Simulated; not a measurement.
# F6ZnPd, PBE +U with spin-orbit coupling: a self-consistent calculation at fixed positions

Program: an electronic-structure code (development build), plane waves with its own PAW datasets. The cell is a known structure type with other elements put in, at an estimated volume. It was generated, and needn't be a real material.

## Input

Lengths are in Å, energies in eV and positions fractional. Keys for the starting density, mixing and convergence are left out.

```yaml
crystal:
  lattice:
    - [4.979291, 0.0, 0.0]
    - [-2.489646, 4.312195, 0.0]
    - [-2.489646, 1.437398, 4.742225]
  atoms:
    - { symbol: F, position: [0.248, 0.085, 0.787] }
    - { symbol: F, position: [0.915, 0.376, 0.787] }
    - { symbol: F, position: [0.624, 0.752, 0.787] }
    - { symbol: F, position: [0.752, 0.915, 0.213] }
    - { symbol: F, position: [0.085, 0.624, 0.213] }
    - { symbol: F, position: [0.376, 0.248, 0.213] }
    - { symbol: Zn, position: [0.5, 0.5, 0.5] }
    - { symbol: Pd, position: [0.0, 0.0, 0.0], spin: 1, spin_axis: [-0.44894, 0.2592, 0.85514] }
kpoints:
  mp_grid: { grid: [4, 4, 4], shift: [0.0, 0.0, 0.5] }
magnetization:
  noncollinear: true
  spin_orbit: true
scf:
  occupations: { method: fermi_dirac }
hamiltonian:
  pseudopotentials: { kind: paw_fr }
  xc: pbe
  hubbard:
    projectors: all-electron-ortho-atomic
    sites: [{ species: Pd, l: d, u_eff: 2.72 }]
basis:
  ecutwfc: 420
```

## Result

- Free energy: -15138.6270 eV per cell, -1892.3284 eV per atom (its zero depends on the PAW datasets)
- Energy extrapolated to zero smearing: -15138.6270 eV per cell
- Valence electrons: 72
- k-points at the start of the run: 32
- Spin: spinor wavefunctions, with every site's spin moment under 0.01 μB

Electrons near each atom are the smooth valence density's integral over a sphere (radii in Å: F 0.96, Zn 1.40, Pd 1.40). The spheres may overlap, only waves up to 11 Å⁻¹ are summed, and the values aren't ionic charges.

| Atom | Electrons |
|---|---|
| F 1 | 6.73 |
| F 2 | 6.73 |
| F 3 | 6.73 |
| F 4 | 6.73 |
| F 5 | 6.73 |
| F 6 | 6.73 |
| Zn 7 | 10.93 |
| Pd 8 | 18.77 |

Eigenvalues of the Hubbard occupation matrices (spin and orbital together):

- Pd 8 4d: 0.48 0.48 0.48 0.48 0.98 0.98 0.98 0.98 0.98 0.98

Long-wave Fourier components of the smooth valence density, as its integral over the cell times exp(-iG·r), in electrons:

| h k l | d, Å | Re | Im |
|---|---|---|---|
| 0 0 1 | 4.742 | 13.4 | 0.00 |
| 0 1 0 | 4.127 | 6.17 | 0.00 |
| 1 -1 -1 | 4.127 | 6.17 | 0.00 |
| 1 0 0 | 4.127 | 6.17 | 0.00 |
| 0 1 1 | 3.688 | 24.8 | 0.00 |
| 1 -1 0 | 3.688 | 24.8 | 0.00 |
| 1 0 -1 | 3.688 | 24.8 | 0.00 |
| 0 1 -1 | 2.744 | 16.7 | 0.00 |
| 1 -1 -2 | 2.744 | 16.7 | 0.00 |
| 1 0 1 | 2.744 | 16.7 | 0.00 |
| 1 -2 -1 | 2.490 | 3.04 | 0.00 |
| 1 1 0 | 2.490 | 3.04 | 0.00 |
| 2 -1 -1 | 2.490 | 3.04 | 0.00 |
| 0 1 2 | 2.375 | 1.31 | 0.00 |

This state isn't known to be the ground state.
